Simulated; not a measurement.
# Hg2Se4F, r2SCAN: a self-consistent calculation at fixed positions

Program: an electronic-structure code (development build), plane waves with its own PAW datasets. The cell is a crystal's, with a point defect. It was generated, and needn't be a real material.

## Input

Lengths are in Å, energies in eV and positions fractional. Keys for the starting density, mixing and convergence are left out.

```yaml
crystal:
  lattice:
    - [0.0038, 5.525142, -0.002848]
    - [5.537317, 0.0038, -0.011995]
    - [2.782556, 2.767319, -5.556186]
  atoms:
    - { symbol: Hg, position: [0.50577, 0.571115, 0.976094] }
    - { symbol: Hg, position: [0.240398, 0.781332, 0.513075] }
    - { symbol: Se, position: [0.879375, 0.262136, 0.770098] }
    - { symbol: Se, position: [0.745969, 0.707354, 0.187257] }
    - { symbol: Se, position: [0.341945, 0.982969, 0.747467] }
    - { symbol: Se, position: [0.183562, 0.150407, 0.177957] }
    - { symbol: F, position: [0.754803, 0.223142, 0.496633] }
kpoints:
  mp_grid: { grid: [4, 4, 3], shift: [0.0, 0.5, 0.5] }
magnetization:
  spin_polarized: false
scf:
  occupations: { method: fermi_dirac, width: 0.0895 }
  lower_state_search: "off"
hamiltonian:
  pseudopotentials: { kind: paw }
  xc: r2scan
basis:
  ecutwfc: 500
```

## Result

- Free energy: -50373.5021 eV per cell, -7196.2146 eV per atom (its zero depends on the PAW datasets)
- Energy extrapolated to zero smearing: -50373.4229 eV per cell
- Valence electrons: 111
- k-points at the start of the run: 24
- Spin: not polarised

Electrons near each atom are the smooth valence density's integral over a sphere (radii in Å: Hg 1.40, Se 1.40, F 0.96). The spheres may overlap, only waves up to 11 Å⁻¹ are summed, and the values aren't ionic charges.

| Atom | Electrons |
|---|---|
| Hg 1 | 18.68 |
| Hg 2 | 18.62 |
| Se 3 | 14.65 |
| Se 4 | 14.73 |
| Se 5 | 14.85 |
| Se 6 | 14.98 |
| F 7 | 6.60 |

Long-wave Fourier components of the smooth valence density, as its integral over the cell times exp(-iG·r), in electrons:

| h k l | d, Å | Re | Im |
|---|---|---|---|
| 0 0 1 | 5.549 | 6.49 | 6.05 |
| 0 1 1 | 4.963 | -5.64 | 2.29 |
| 1 0 1 | 4.948 | -8.98 | 7.11 |
| 0 1 0 | 4.946 | 6.24 | 6.98 |
| 1 0 0 | 4.944 | -7.64 | -10.4 |
| 1 1 1 | 3.914 | -5.07 | 9.11 |
| 1 -1 0 | 3.909 | 0.59 | -3.48 |
| 1 1 2 | 3.204 | 32.1 | 35.5 |
| 1 -1 -1 | 3.199 | 41.9 | 40.8 |
| 1 1 0 | 3.193 | 15.6 | -38.8 |
| 1 -1 1 | 3.192 | 34.1 | -28.0 |
| 0 1 2 | 3.082 | -15.7 | 12.4 |
| 1 0 2 | 3.075 | -20.4 | -11.4 |
| 1 0 -1 | 3.072 | -14.6 | 12.2 |

This state isn't known to be the ground state.
